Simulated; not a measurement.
# ONH3, r2SCAN: a self-consistent calculation at fixed positions

Program: an electronic-structure code (development build), plane waves with its own PAW datasets. The system is an isolated atom, molecule or cluster in a periodic box.

## Input

Lengths are in Å, energies in eV and positions fractional. Keys for the starting density, mixing and convergence are left out.

```yaml
crystal:
  lattice:
    - [12.197328, 0.0, 0.0]
    - [0.0, 12.444371, 0.0]
    - [0.0, 0.0, 12.434059]
  atoms:
    - { symbol: O, position: [0.562117762, 0.507739891, 0.429545437] }
    - { symbol: "N", position: [0.519440994, 0.440360474, 0.496049697] }
    - { symbol: H, position: [0.511673418, 0.570810489, 0.443013667] }
    - { symbol: H, position: [0.437882238, 0.429189511, 0.477106907] }
    - { symbol: H, position: [0.516424644, 0.469895145, 0.570454563] }
kpoints:
  mp_grid: { grid: [1, 1, 1], shift: [0.0, 0.0, 0.0] }
magnetization:
  spin_polarized: false
scf:
  occupations: { method: gaussian, width: 0.0101 }
  lower_state_search: "off"
hamiltonian:
  pseudopotentials: { kind: paw }
  xc: r2scan
basis:
  ecutwfc: 500
```

## Result

- Free energy: -998.7209 eV per cell, -199.7442 eV per atom (its zero depends on the PAW datasets)
- Energy extrapolated to zero smearing: -998.7209 eV per cell
- Valence electrons: 14
- k-points at the start of the run: 1
- Spin: not polarised

Electrons near each atom are the smooth valence density's integral over a sphere (radii in Å: O 0.95, N 1.02, H 0.66). The spheres may overlap, only waves up to 11 Å⁻¹ are summed, and the values aren't ionic charges.

| Atom | Electrons |
|---|---|
| O 1 | 6.12 |
| N 2 | 5.86 |
| H 3 | 0.97 |
| H 4 | 0.96 |
| H 5 | 1.03 |

Long-wave Fourier components of the smooth valence density, as its integral over the cell times exp(-iG·r), in electrons:

| h k l | d, Å | Re | Im |
|---|---|---|---|
| 0 1 0 | 12.444 | -13.1 | -1.83 |
| 0 0 1 | 12.434 | -12.9 | -2.80 |
| 1 0 0 | 12.197 | -13.1 | 2.85 |
| 0 1 1 | 8.796 | 12.3 | 4.52 |
| 0 1 -1 | 8.796 | 11.9 | -0.89 |
| 1 1 0 | 8.711 | 12.2 | -0.97 |
| 1 -1 0 | 8.711 | 12.2 | -4.51 |
| 1 0 1 | 8.707 | 13.0 | -0.01 |
| 1 0 -1 | 8.707 | 11.1 | -5.08 |
| 1 1 1 | 7.134 | -12.4 | -1.66 |
| 1 1 -1 | 7.134 | -10.1 | 3.06 |
| 1 -1 1 | 7.134 | -12.0 | 1.68 |
| 1 -1 -1 | 7.134 | -10.6 | 6.72 |
| 0 2 0 | 6.222 | 10.7 | 3.05 |

This state isn't known to be the ground state.
